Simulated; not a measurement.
# Na2H2Pt, PBEsol: a self-consistent calculation at fixed positions

Program: an electronic-structure code (development build), plane waves with its own PAW datasets. The cell is a known structure type with other elements put in, then strained and with its atoms displaced. It was generated, and needn't be a real material.

## Input

Lengths are in Å, energies in eV and positions fractional. Keys for the starting density, mixing and convergence are left out.

```yaml
crystal:
  lattice:
    - [0.000146, 3.050094, -0.002354]
    - [4.442303, 0.000215, -0.006592]
    - [2.228117, 1.528773, -4.706577]
  atoms:
    - { symbol: Na, position: [0.314647, 0.293788, 0.349747] }
    - { symbol: Na, position: [0.647436, 0.672273, 0.640828] }
    - { symbol: H, position: [0.464567, 0.826267, 0.246238] }
    - { symbol: H, position: [0.655557, 0.211761, 0.706652] }
    - { symbol: Pt, position: [0.079883, 0.001965, 0.994675] }
kpoints:
  mp_grid: { grid: [6, 5, 4], shift: [0.0, 0.5, 0.5] }
magnetization:
  spin_polarized: false
scf:
  occupations: { method: cold, width: 0.0781 }
  lower_state_search: "off"
hamiltonian:
  pseudopotentials: { kind: paw }
  xc: pbesol
basis:
  ecutwfc: 420
```

## Result

- Free energy: -15367.0514 eV per cell, -3073.4103 eV per atom (its zero depends on the PAW datasets)
- Energy extrapolated to zero smearing: -15367.0516 eV per cell
- Valence electrons: 38
- k-points at the start of the run: 60
- Spin: not polarised

Electrons near each atom are the smooth valence density's integral over a sphere (radii in Å: Na 1.40, H 0.66, Pt 1.40). The spheres may overlap, only waves up to 11 Å⁻¹ are summed, and the values aren't ionic charges.

| Atom | Electrons |
|---|---|
| Na 1 | 8.43 |
| Na 2 | 8.47 |
| H 3 | 0.62 |
| H 4 | 0.62 |
| Pt 5 | 16.89 |

Long-wave Fourier components of the smooth valence density, as its integral over the cell times exp(-iG·r), in electrons:

| h k l | d, Å | Re | Im |
|---|---|---|---|
| 0 0 1 | 4.702 | 5.00 | 0.17 |
| 0 1 1 | 4.021 | 7.39 | -0.68 |
| 0 1 0 | 4.012 | 8.48 | -0.84 |
| 1 0 1 | 2.903 | 3.97 | -5.45 |
| 1 0 0 | 2.900 | 1.74 | -5.47 |
| 0 1 2 | 2.565 | 20.4 | 2.39 |
| 0 1 -1 | 2.558 | 19.8 | 0.81 |
| 1 1 1 | 2.515 | 18.8 | -0.70 |
| 1 -1 0 | 2.514 | 19.2 | -3.87 |
| 0 0 2 | 2.351 | 4.12 | 0.06 |
| 0 2 1 | 2.221 | 19.1 | 2.70 |
| 1 1 2 | 2.220 | 0.18 | -5.25 |
| 1 -1 -1 | 2.218 | 0.51 | -3.49 |
| 1 -1 1 | 2.217 | -0.81 | -3.75 |

This state isn't known to be the ground state.
